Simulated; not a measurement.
# O2Br6, HSE06: a self-consistent calculation at fixed positions

Program: an electronic-structure code (development build), plane waves with its own PAW datasets. The cell is a known structure type with other elements put in, at an estimated volume. It was generated, and needn't be a real material.

## Input

Lengths are in Å, energies in eV and positions fractional. Keys for the starting density, mixing and convergence are left out.

```yaml
crystal:
  lattice:
    - [3.389239, 5.850771, 0.0]
    - [3.389239, -5.850771, 0.0]
    - [2.240634, 0.0, -5.882731]
  atoms:
    - { symbol: O, position: [0.1662, 0.8338, 0.0] }
    - { symbol: O, position: [0.8338, 0.1662, 0.0] }
    - { symbol: Br, position: [0.2199, 0.2199, 0.7525] }
    - { symbol: Br, position: [0.7801, 0.7801, 0.2475] }
    - { symbol: Br, position: [0.4187, 0.0635, 0.2463] }
    - { symbol: Br, position: [0.9365, 0.5813, 0.7537] }
    - { symbol: Br, position: [0.5813, 0.9365, 0.7537] }
    - { symbol: Br, position: [0.0635, 0.4187, 0.2463] }
kpoints:
  mp_grid: { grid: [2, 2, 2], shift: [0, 0, 0] }
magnetization:
  spin_polarized: false
scf:
  occupations: { method: fermi_dirac }
hamiltonian:
  pseudopotentials: { kind: paw }
  xc: hse06
basis:
  ecutwfc: 420
```

## Result

The hybrid ran on the mesh above. Its free energy and density were then corrected to a 3×3×3 mesh, by adding the change that a PBE run showed between the two meshes.

- Free energy: -17826.8719 eV per cell, -2228.3590 eV per atom (its zero depends on the PAW datasets)
- Valence electrons: 54
- k-points at the start of the run: 6
- Spin: not polarised

Electrons near each atom are the smooth valence density's integral over a sphere (radii in Å: O 0.95, Br 1.40). The spheres may overlap, only waves up to 11 Å⁻¹ are summed, and the values aren't ionic charges.

| Atom | Electrons |
|---|---|
| O 1 | 5.13 |
| O 2 | 5.13 |
| Br 3 | 5.70 |
| Br 4 | 5.70 |
| Br 5 | 5.70 |
| Br 6 | 5.70 |
| Br 7 | 5.70 |
| Br 8 | 5.70 |

Long-wave Fourier components of the smooth valence density, as its integral over the cell times exp(-iG·r), in electrons:

| h k l | d, Å | Re | Im |
|---|---|---|---|
| 0 0 1 | 5.883 | 11.7 | 0.00 |
| 1 -1 0 | 5.851 | -7.86 | 0.00 |
| 1 0 0 | 5.571 | 7.91 | 0.00 |
| 0 1 0 | 5.571 | 7.91 | 0.00 |
| 0 1 1 | 4.878 | 6.26 | 0.00 |
| 1 0 1 | 4.878 | 6.26 | 0.00 |
| 1 -1 -1 | 4.148 | -4.95 | 0.00 |
| 1 -1 1 | 4.148 | -4.95 | 0.00 |
| 0 1 -1 | 3.531 | 3.88 | 0.00 |
| 1 0 -1 | 3.531 | 3.88 | 0.00 |
| 1 1 1 | 3.326 | 9.57 | 0.00 |
| 2 -1 0 | 3.321 | -8.51 | 0.00 |
| 1 -2 0 | 3.321 | -8.51 | 0.00 |
| 1 1 0 | 3.167 | -8.77 | 0.00 |

This state isn't known to be the ground state.
